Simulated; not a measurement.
# CuTm, a composed functional: a self-consistent calculation at fixed positions

Program: an electronic-structure code (development build), plane waves with its own PAW datasets. The cell is a known structure type with other elements put in, at an estimated volume. It was generated, and needn't be a real material.

## Input

Lengths are in Å, energies in eV and positions fractional. Keys for the starting density, mixing and convergence are left out.

```yaml
crystal:
  lattice:
    - [3.298887, 0.0, 0.0]
    - [0.0, 3.298887, 0.0]
    - [0.0, 0.0, 3.298887]
  atoms:
    - { symbol: Cu, position: [0.0, 0.0, 0.0] }
    - { symbol: Tm, position: [0.5, 0.5, 0.5] }
kpoints:
  mp_grid: { grid: [6, 6, 6], shift: [0.5, 0.5, 0.5] }
magnetization:
  spin_polarized: false
scf:
  occupations: { method: fermi_dirac }
  lower_state_search: "off"
hamiltonian:
  pseudopotentials: { kind: paw }
  xc: { exchange: { rpw86: 0.7, slater: 0.3 }, correlation: lda }
basis:
  ecutwfc: 420
```

## Result

- Free energy: -19593.4896 eV per cell, -9796.7448 eV per atom (its zero depends on the PAW datasets)
- Energy extrapolated to zero smearing: -19593.3223 eV per cell
- Valence electrons: 42
- k-points at the start of the run: 10
- Spin: not polarised

Electrons near each atom are the smooth valence density's integral over a sphere (radii in Å: Cu 1.40, Tm 1.40). The spheres may overlap, only waves up to 11 Å⁻¹ are summed, and the values aren't ionic charges.

| Atom | Electrons |
|---|---|
| Cu 1 | 18.58 |
| Tm 2 | 20.99 |

Long-wave Fourier components of the smooth valence density, as its integral over the cell times exp(-iG·r), in electrons:

| h k l | d, Å | Re | Im |
|---|---|---|---|
| 0 0 1 | 3.299 | -1.40 | 0.00 |
| 0 1 0 | 3.299 | -1.40 | 0.00 |
| 1 0 0 | 3.299 | -1.40 | 0.00 |
| 0 1 1 | 2.333 | 26.0 | 0.00 |
| 0 1 -1 | 2.333 | 26.0 | 0.00 |
| 1 0 1 | 2.333 | 26.0 | 0.00 |
| 1 0 -1 | 2.333 | 26.0 | 0.00 |
| 1 1 0 | 2.333 | 26.0 | 0.00 |
| 1 -1 0 | 2.333 | 26.0 | 0.00 |
| 1 1 1 | 1.905 | -0.26 | 0.00 |
| 1 1 -1 | 1.905 | -0.26 | 0.00 |
| 1 -1 1 | 1.905 | -0.26 | 0.00 |
| 1 -1 -1 | 1.905 | -0.26 | 0.00 |
| 0 0 2 | 1.649 | 18.8 | 0.00 |

This state isn't known to be the ground state.
